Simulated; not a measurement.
# Os4B8, r2SCAN: a self-consistent calculation at fixed positions

Program: an electronic-structure code (development build), plane waves with its own PAW datasets. The cell is a slab in vacuum. It was generated, and needn't be a real material.

## Input

Lengths are in Å, energies in eV and positions fractional. Keys for the starting density, mixing and convergence are left out.

```yaml
crystal:
  lattice:
    - [2.763202, 0.0, 0.0]
    - [0.215848, 4.079939, 0.0]
    - [0.0, 0.0, 25.51817339]
  atoms:
    - { symbol: Os, position: [0.237832, 0.180482, 0.48645084] }
    - { symbol: Os, position: [0.240624, 0.143538, 0.66690406] }
    - { symbol: Os, position: [0.757955, 0.890494, 0.40086629] }
    - { symbol: Os, position: [0.813976, 0.840995, 0.57414864] }
    - { symbol: B, position: [0.158188, 0.62039, 0.45349968] }
    - { symbol: B, position: [0.260762, 0.608491, 0.63827049] }
    - { symbol: B, position: [0.262629, 0.633532, 0.33309594] }
    - { symbol: B, position: [0.20149, 0.656994, 0.52131206] }
    - { symbol: B, position: [0.801987, 0.354102, 0.36283825] }
    - { symbol: B, position: [0.784533, 0.296619, 0.54059845] }
    - { symbol: B, position: [0.660341, 0.391836, 0.43138979] }
    - { symbol: B, position: [0.720522, 0.343267, 0.60766905] }
kpoints:
  mp_grid: { grid: [6, 5, 1], shift: [0.0, 0.0, 0.0] }
magnetization:
  spin_polarized: false
scf:
  occupations: { method: fermi_dirac }
  lower_state_search: "off"
hamiltonian:
  pseudopotentials: { kind: paw }
  xc: r2scan
efield:
  axis: 3
  dipole_correction: true
basis:
  ecutwfc: 500
```

## Result

- Free energy: -46835.1565 eV per cell, -3902.9297 eV per atom (its zero depends on the PAW datasets)
- Energy extrapolated to zero smearing: -46835.0850 eV per cell
- Valence electrons: 88
- k-points at the start of the run: 16
- Spin: not polarised

Electrons near each atom are the smooth valence density's integral over a sphere (radii in Å: Os 1.40, B 1.15). The spheres may overlap, only waves up to 11 Å⁻¹ are summed, and the values aren't ionic charges.

| Atom | Electrons |
|---|---|
| Os 1 | 15.95 |
| Os 2 | 14.98 |
| Os 3 | 15.38 |
| Os 4 | 15.71 |
| B 5 | 3.82 |
| B 6 | 3.13 |
| B 7 | 2.43 |
| B 8 | 3.73 |
| B 9 | 2.91 |
| B 10 | 3.81 |
| B 11 | 3.71 |
| B 12 | 3.42 |

Long-wave Fourier components of the smooth valence density, as the integral over the cell of the density times exp(-iG·r), in electrons:

| h k l | d, Å | Re | Im |
|---|---|---|---|
| 0 0 1 | 25.518 | -69.7 | 8.62 |
| 0 0 2 | 12.759 | 29.4 | -7.22 |
| 0 0 3 | 8.506 | 3.88 | -2.72 |
| 0 0 4 | 6.380 | -13.1 | 10.1 |
| 0 0 5 | 5.104 | 4.89 | -6.70 |
| 0 0 6 | 4.253 | 3.26 | -3.82 |
| 0 1 0 | 4.080 | 17.6 | -3.23 |
| 0 1 1 | 4.029 | -6.62 | 5.27 |
| 0 1 -1 | 4.029 | -20.7 | -3.00 |
| 0 1 2 | 3.886 | -0.53 | -1.21 |
| 0 1 -2 | 3.886 | 10.3 | 4.48 |
| 0 1 3 | 3.679 | -1.76 | -1.56 |
| 0 1 -3 | 3.679 | 6.89 | 3.84 |
| 0 0 7 | 3.646 | -2.31 | 10.4 |

This state isn't known to be the ground state.
